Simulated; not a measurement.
# TmIn3, PBE: a self-consistent calculation at fixed positions

Program: an electronic-structure code (development build), plane waves with its own PAW datasets. The cell is a known structure type with other elements put in, then strained and with its atoms displaced. It was generated, and needn't be a real material.

## Input

Lengths are in Å, energies in eV and positions fractional. Keys for the starting density, mixing and convergence are left out.

```yaml
crystal:
  lattice:
    - [4.478343, -0.018431, -0.004513]
    - [-0.018431, 4.474616, 0.003281]
    - [-0.004513, 0.003281, 4.528828]
  atoms:
    - { symbol: Tm, position: [0.022149, 0.995436, 0.008561] }
    - { symbol: In, position: [0.985096, 0.489179, 0.50964] }
    - { symbol: In, position: [0.485162, 0.004713, 0.518074] }
    - { symbol: In, position: [0.501483, 0.514754, 0.993338] }
kpoints:
  mp_grid: { grid: [4, 4, 4], shift: [0.0, 0.0, 0.5] }
magnetization:
  spin_polarized: false
scf:
  occupations: { method: fermi_dirac }
  lower_state_search: "off"
hamiltonian:
  pseudopotentials: { kind: paw }
  xc: pbe
basis:
  ecutwfc: 420
```

## Result

- Free energy: -29706.2416 eV per cell, -7426.5604 eV per atom (its zero depends on the PAW datasets)
- Energy extrapolated to zero smearing: -29706.0540 eV per cell
- Valence electrons: 62
- k-points at the start of the run: 32
- Spin: not polarised

Electrons near each atom are the smooth valence density's integral over a sphere (radii in Å: Tm 1.40, In 1.40). The spheres may overlap, only waves up to 11 Å⁻¹ are summed, and the values aren't ionic charges.

| Atom | Electrons |
|---|---|
| Tm 1 | 20.98 |
| In 2 | 11.56 |
| In 3 | 11.56 |
| In 4 | 11.57 |

Long-wave Fourier components of the smooth valence density, as its integral over the cell times exp(-iG·r), in electrons:

| h k l | d, Å | Re | Im |
|---|---|---|---|
| 0 0 1 | 4.529 | 9.09 | 1.12 |
| 1 0 0 | 4.478 | 8.84 | -2.55 |
| 0 1 0 | 4.474 | 9.08 | 0.50 |
| 1 0 -1 | 3.188 | 8.17 | -0.59 |
| 0 1 1 | 3.185 | 8.38 | 1.20 |
| 1 0 1 | 3.181 | 8.00 | -3.81 |
| 0 1 -1 | 3.181 | 8.27 | 2.76 |
| 1 -1 0 | 3.178 | 8.10 | -3.25 |
| 1 1 0 | 3.152 | 8.25 | -4.37 |
| 1 -1 -1 | 2.605 | 33.8 | 0.75 |
| 1 -1 1 | 2.599 | 33.6 | -2.50 |
| 1 1 -1 | 2.588 | 33.5 | 0.84 |
| 1 1 1 | 2.587 | 33.6 | -2.40 |
| 0 0 2 | 2.264 | 29.5 | -2.85 |

This state isn't known to be the ground state.
